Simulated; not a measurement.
# CsCd4As3, a composed functional: a self-consistent calculation at fixed positions

Program: an electronic-structure code (development build), plane waves with its own PAW datasets. The cell matches entry 4326065 of the Crystallography Open Database, at 1.040 times its volume per atom.

## Input

Lengths are in Å, energies in eV and positions fractional. Keys for the starting density, mixing and convergence are left out.

```yaml
crystal:
  lattice:
    - [4.557885, 0.0, 0.0]
    - [0.0, 4.557885, 0.0]
    - [0.0, 0.0, 10.928185]
  atoms:
    - { symbol: Cs, position: [0.0, 0.0, 0.5] }
    - { symbol: Cd, position: [0.0, 0.5, 0.16323] }
    - { symbol: Cd, position: [0.5, 0.0, 0.16323] }
    - { symbol: Cd, position: [0.0, 0.5, 0.83677] }
    - { symbol: Cd, position: [0.5, 0.0, 0.83677] }
    - { symbol: As, position: [0.5, 0.5, 0.3015] }
    - { symbol: As, position: [0.5, 0.5, 0.6985] }
    - { symbol: As, position: [0.0, 0.0, 0.0] }
kpoints:
  mp_grid: { grid: [3, 3, 1], shift: [0, 0, 0] }
magnetization:
  spin_polarized: false
scf:
  occupations: { method: fermi_dirac, width: 0.086 }
hamiltonian:
  pseudopotentials: { kind: paw }
  xc:
    exchange: hjs_pbesol
    correlation: pbesol
    exx: { coeff: 0.205, omega: 0.247 }
basis:
  ecutwfc: 420
```

## Result

The hybrid ran on the mesh above. Its free energy and density were then corrected to a 4×4×2 mesh, by adding the change that a PBEsol run showed between the two meshes.

- Free energy: -52893.5741 eV per cell, -6611.6968 eV per atom (its zero depends on the PAW datasets)
- Valence electrons: 134
- k-points at the start of the run: 3
- Spin: not polarised

Electrons near each atom are the smooth valence density's integral over a sphere (radii in Å: Cs 1.40, Cd 1.40, As 1.40). The spheres may overlap, only waves up to 11 Å⁻¹ are summed, and the values aren't ionic charges.

| Atom | Electrons |
|---|---|
| Cs 1 | 6.68 |
| Cd 2 | 18.70 |
| Cd 3 | 18.70 |
| Cd 4 | 18.70 |
| Cd 5 | 18.70 |
| As 6 | 13.98 |
| As 7 | 13.98 |
| As 8 | 14.01 |

Long-wave Fourier components of the smooth valence density, as its integral over the cell times exp(-iG·r), in electrons:

| h k l | d, Å | Re | Im |
|---|---|---|---|
| 0 0 1 | 10.928 | 37.1 | 0.00 |
| 0 0 2 | 5.464 | -34.0 | 0.00 |
| 0 1 0 | 4.558 | -7.25 | 0.00 |
| 1 0 0 | 4.558 | -7.25 | 0.00 |
| 0 1 1 | 4.207 | 14.8 | 0.00 |
| 0 1 -1 | 4.207 | 14.8 | 0.00 |
| 1 0 1 | 4.207 | 14.8 | 0.00 |
| 1 0 -1 | 4.207 | 14.8 | 0.00 |
| 0 0 3 | 3.643 | -34.2 | 0.00 |
| 0 1 2 | 3.500 | 32.6 | 0.00 |
| 0 1 -2 | 3.500 | 32.6 | 0.00 |
| 1 0 2 | 3.500 | 32.6 | 0.00 |
| 1 0 -2 | 3.500 | 32.6 | 0.00 |
| 1 1 0 | 3.223 | -21.2 | 0.00 |

This state isn't known to be the ground state.
